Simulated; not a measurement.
# ZnIO6H3, a composed functional: a self-consistent calculation at fixed positions

Program: an electronic-structure code (development build), plane waves with its own PAW datasets. The cell is a known structure type with other elements put in, then strained and with its atoms displaced. It was generated, and needn't be a real material.

## Input

Lengths are in Å, energies in eV and positions fractional. Keys for the starting density, mixing and convergence are left out.

```yaml
crystal:
  lattice:
    - [4.817487, -0.030632, -0.100355]
    - [2.314148, 4.621929, -0.08042]
    - [1.198397, 1.869934, 4.818542]
  atoms:
    - { symbol: Zn, position: [0.989536, 0.99065, 0.023659] }
    - { symbol: I, position: [0.548067, 0.529561, 0.484083] }
    - { symbol: O, position: [0.77516, 0.404299, 0.757714] }
    - { symbol: O, position: [0.529178, 0.905961, 0.316431] }
    - { symbol: O, position: [0.506572, 0.14872, 0.667767] }
    - { symbol: H, position: [0.710268, 0.121231, 0.693759] }
    - { symbol: O, position: [0.253162, 0.582513, 0.237693] }
    - { symbol: O, position: [0.90043, 0.305538, 0.268057] }
    - { symbol: H, position: [0.932113, 0.282453, 0.434589] }
    - { symbol: O, position: [0.160921, 0.671431, 0.695358] }
    - { symbol: H, position: [0.210785, 0.537364, 0.881059] }
kpoints:
  mp_grid: { grid: [4, 4, 4], shift: [0.0, 0.0, 0.0] }
magnetization:
  spin_polarized: false
scf:
  occupations: { method: fermi_dirac }
  lower_state_search: "off"
hamiltonian:
  pseudopotentials: { kind: paw }
  xc: { exchange: r2scan, correlation: pbe }
total_charge: 1
basis:
  ecutwfc: 500
```

## Result

- Free energy: -14304.4194 eV per cell, -1300.4018 eV per atom (its zero depends on the PAW datasets)
- Energy extrapolated to zero smearing: -14304.3443 eV per cell
- Valence electrons: 67
- k-points at the start of the run: 36
- Spin: not polarised

Electrons near each atom are the smooth valence density's integral over a sphere (radii in Å: Zn 1.40, I 1.40, O 0.95, H 0.66). The spheres may overlap, only waves up to 11 Å⁻¹ are summed, and the values aren't ionic charges.

| Atom | Electrons |
|---|---|
| Zn 1 | 11.13 |
| I 2 | 16.88 |
| O 3 | 5.88 |
| O 4 | 5.71 |
| O 5 | 5.88 |
| H 6 | 1.16 |
| O 7 | 5.61 |
| O 8 | 5.90 |
| H 9 | 1.41 |
| O 10 | 5.85 |
| H 11 | 1.08 |

Long-wave Fourier components of the smooth valence density, as its integral over the cell times exp(-iG·r), in electrons:

| h k l | d, Å | Re | Im |
|---|---|---|---|
| 0 0 1 | 4.855 | -10.1 | -2.44 |
| 0 1 0 | 4.335 | -8.50 | -0.07 |
| 1 0 0 | 4.320 | -4.20 | 4.38 |
| 0 1 1 | 4.019 | 20.5 | -2.59 |
| 1 1 0 | 3.955 | 21.3 | -2.27 |
| 1 1 1 | 3.793 | -5.71 | 5.40 |
| 1 0 1 | 3.281 | 19.1 | -3.90 |
| 1 0 -1 | 3.176 | 22.5 | -1.83 |
| 0 1 -1 | 2.780 | 11.7 | 1.05 |
| 1 1 -1 | 2.643 | 7.53 | 3.75 |
| 1 -1 0 | 2.585 | -2.03 | 2.16 |
| 1 2 1 | 2.561 | 6.77 | -1.40 |
| 0 1 2 | 2.536 | 3.98 | 0.27 |
| 1 1 2 | 2.501 | 20.6 | -5.49 |

This state isn't known to be the ground state.
